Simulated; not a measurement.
# Li6Sn2, LDA: a self-consistent calculation at fixed positions

Program: an electronic-structure code (development build), plane waves with its own PAW datasets. The cell is a known structure type with other elements put in, at an estimated volume. It was generated, and needn't be a real material.

## Input

Lengths are in Å, energies in eV and positions fractional. Keys for the starting density, mixing and convergence are left out.

```yaml
crystal:
  lattice:
    - [5.607682, 0.0, 0.0]
    - [-2.803841, 4.856397, 0.0]
    - [0.0, 0.0, 4.485949]
  atoms:
    - { symbol: Li, position: [0.84, 0.68, 0.25] }
    - { symbol: Li, position: [0.16, 0.84, 0.75] }
    - { symbol: Li, position: [0.32, 0.16, 0.25] }
    - { symbol: Li, position: [0.16, 0.32, 0.75] }
    - { symbol: Li, position: [0.84, 0.16, 0.25] }
    - { symbol: Li, position: [0.68, 0.84, 0.75] }
    - { symbol: Sn, position: [0.3333, 0.6667, 0.25] }
    - { symbol: Sn, position: [0.6666, 0.3333, 0.75] }
kpoints:
  mp_grid: { grid: [4, 4, 4], shift: [0.0, 0.0, 0.0] }
magnetization:
  spin_polarized: false
scf:
  occupations: { method: cold, width: 0.0374 }
  lower_state_search: "off"
hamiltonian:
  pseudopotentials: { kind: paw }
  xc: lda
basis:
  ecutwfc: 420
```

## Result

- Free energy: -12971.6294 eV per cell, -1621.4537 eV per atom (its zero depends on the PAW datasets)
- Energy extrapolated to zero smearing: -12971.6286 eV per cell
- Valence electrons: 46
- k-points at the start of the run: 21
- Spin: not polarised

Electrons near each atom are the smooth valence density's integral over a sphere (radii in Å: Li 1.40, Sn 1.40). The spheres may overlap, only waves up to 11 Å⁻¹ are summed, and the values aren't ionic charges.

| Atom | Electrons |
|---|---|
| Li 1 | 2.89 |
| Li 2 | 2.89 |
| Li 3 | 2.89 |
| Li 4 | 2.89 |
| Li 5 | 2.89 |
| Li 6 | 2.89 |
| Sn 7 | 12.36 |
| Sn 8 | 12.36 |

Long-wave Fourier components of the smooth valence density, as its integral over the cell times exp(-iG·r), in electrons:

| h k l | d, Å | Re | Im |
|---|---|---|---|
| 0 1 0 | 4.856 | -8.05 | 0.00 |
| 1 0 0 | 4.856 | -8.06 | 0.00 |
| 1 -1 0 | 4.856 | -8.06 | 0.00 |
| 0 1 1 | 3.295 | 12.2 | 0.00 |
| 0 1 -1 | 3.295 | -12.2 | 0.00 |
| 1 0 1 | 3.295 | -12.2 | 0.00 |
| 1 0 -1 | 3.295 | 12.2 | 0.00 |
| 1 -1 1 | 3.295 | 12.2 | 0.00 |
| 1 -1 -1 | 3.295 | -12.2 | 0.00 |
| 1 1 0 | 2.804 | 11.7 | 0.00 |
| 1 -2 0 | 2.804 | 11.7 | 0.00 |
| 2 -1 0 | 2.804 | 11.7 | 0.01 |
| 0 2 0 | 2.428 | -11.5 | 0.00 |
| 2 0 0 | 2.428 | -11.5 | 0.00 |

This state isn't known to be the ground state.
